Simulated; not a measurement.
# Pd2Eu2Tl4, PBE: a self-consistent calculation at fixed positions

Program: an electronic-structure code (development build), plane waves with its own PAW datasets. The cell is disordered. It was generated, and needn't be a real material.

## Input

Lengths are in Å, energies in eV and positions fractional. Keys for the starting density, mixing and convergence are left out.

```yaml
crystal:
  lattice:
    - [6.120339, 0.264984, -2.653007]
    - [0.087873, 6.057048, 0.228149]
    - [-0.163867, -2.064695, 5.635633]
  atoms:
    - { symbol: Pd, position: [0.683284, 0.009097, 0.165678] }
    - { symbol: Pd, position: [0.333886, 0.2827, 0.099713] }
    - { symbol: Eu, position: [0.831174, 0.506416, 0.120655] }
    - { symbol: Eu, position: [0.341012, 0.627102, 0.663981] }
    - { symbol: Tl, position: [0.936159, 0.992578, 0.874896] }
    - { symbol: Tl, position: [0.115047, 0.096778, 0.558858] }
    - { symbol: Tl, position: [0.545469, 0.147711, 0.567077] }
    - { symbol: Tl, position: [0.261372, 0.757185, 0.168105] }
kpoints:
  mp_grid: { grid: [3, 3, 4], shift: [0.5, 0.0, 0.0] }
magnetization:
  spin_polarized: false
scf:
  occupations: { method: fermi_dirac }
  lower_state_search: "off"
hamiltonian:
  pseudopotentials: { kind: paw }
  xc: pbe
basis:
  ecutwfc: 420
```

## Result

- Free energy: -77242.2625 eV per cell, -9655.2828 eV per atom (its zero depends on the PAW datasets)
- Energy extrapolated to zero smearing: -77241.3590 eV per cell
- Valence electrons: 122
- k-points at the start of the run: 19
- Spin: not polarised

Electrons near each atom are the smooth valence density's integral over a sphere (radii in Å: Pd 1.40, Eu 1.40, Tl 1.40). The spheres may overlap, only waves up to 11 Å⁻¹ are summed, and the values aren't ionic charges.

| Atom | Electrons |
|---|---|
| Pd 1 | 17.22 |
| Pd 2 | 17.20 |
| Eu 3 | 14.73 |
| Eu 4 | 14.77 |
| Tl 5 | 11.43 |
| Tl 6 | 11.42 |
| Tl 7 | 11.47 |
| Tl 8 | 11.47 |

Long-wave Fourier components of the smooth valence density, as its integral over the cell times exp(-iG·r), in electrons:

| h k l | d, Å | Re | Im |
|---|---|---|---|
| 1 0 0 | 6.052 | -8.43 | -9.57 |
| 0 1 0 | 5.736 | 15.1 | -9.35 |
| 0 0 1 | 5.181 | 16.6 | -13.9 |
| 1 0 -1 | 5.149 | -4.49 | 6.95 |
| 0 1 -1 | 4.663 | -1.91 | -1.03 |
| 1 -1 0 | 4.394 | -0.09 | 6.24 |
| 1 1 -1 | 4.369 | -14.8 | -14.5 |
| 1 1 0 | 3.964 | 5.92 | 17.2 |
| 1 -1 -1 | 3.453 | 11.9 | -14.2 |
| 0 1 1 | 3.346 | -7.44 | 0.70 |
| 1 0 1 | 3.308 | 14.4 | 13.5 |
| 2 0 -1 | 3.283 | -15.4 | -3.27 |
| 1 -1 1 | 3.258 | -2.87 | 8.37 |
| 2 0 0 | 3.026 | -18.1 | 13.8 |

This state isn't known to be the ground state.
